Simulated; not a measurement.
# Mg2Be, PBE: a self-consistent calculation at fixed positions

Program: an electronic-structure code (development build), plane waves with its own PAW datasets. The cell is a known structure type with other elements put in, then strained and with its atoms displaced. It was generated, and needn't be a real material.

## Input

Lengths are in Å, energies in eV and positions fractional. Keys for the starting density, mixing and convergence are left out.

```yaml
crystal:
  lattice:
    - [-0.002743, 3.080272, 3.078871]
    - [3.082709, -0.002651, 3.07878]
    - [3.077183, 3.074655, 0.002875]
  atoms:
    - { symbol: Mg, position: [0.300617, 0.179276, 0.292557] }
    - { symbol: Mg, position: [0.736214, 0.760354, 0.734496] }
    - { symbol: Be, position: [0.020599, 0.030769, 0.957794] }
kpoints:
  mp_grid: { grid: [5, 5, 5], shift: [0.0, 0.0, 0.5] }
magnetization:
  spin_polarized: false
scf:
  occupations: { method: fermi_dirac, width: 0.1399 }
  lower_state_search: "off"
hamiltonian:
  pseudopotentials: { kind: paw }
  xc: pbe
basis:
  ecutwfc: 420
```

## Result

- Free energy: -3938.9585 eV per cell, -1312.9862 eV per atom (its zero depends on the PAW datasets)
- Energy extrapolated to zero smearing: -3938.9059 eV per cell
- Valence electrons: 22
- k-points at the start of the run: 63
- Spin: not polarised

Electrons near each atom are the smooth valence density's integral over a sphere (radii in Å: Mg 1.40, Be 1.31). The spheres may overlap, only waves up to 11 Å⁻¹ are summed, and the values aren't ionic charges.

| Atom | Electrons |
|---|---|
| Mg 1 | 9.02 |
| Mg 2 | 9.00 |
| Be 3 | 1.72 |

Long-wave Fourier components of the smooth valence density, as its integral over the cell times exp(-iG·r), in electrons:

| h k l | d, Å | Re | Im |
|---|---|---|---|
| 1 0 0 | 3.559 | -2.24 | 0.24 |
| 0 1 0 | 3.559 | 4.63 | 0.53 |
| 1 1 1 | 3.554 | 2.83 | -0.07 |
| 0 0 1 | 3.550 | -1.97 | 0.50 |
| 0 1 1 | 3.081 | -13.6 | -1.43 |
| 1 0 1 | 3.079 | -12.4 | 2.74 |
| 1 1 0 | 3.077 | -13.7 | -1.27 |
| 1 -1 0 | 2.181 | 10.4 | -3.27 |
| 1 2 1 | 2.178 | 12.0 | 2.11 |
| 2 1 1 | 2.178 | 11.4 | -1.46 |
| 1 0 -1 | 2.176 | 12.1 | -0.39 |
| 0 1 -1 | 2.175 | 10.6 | 2.92 |
| 1 1 2 | 2.175 | 11.5 | -1.07 |
| 0 2 1 | 1.859 | -3.44 | -1.02 |

This state isn't known to be the ground state.
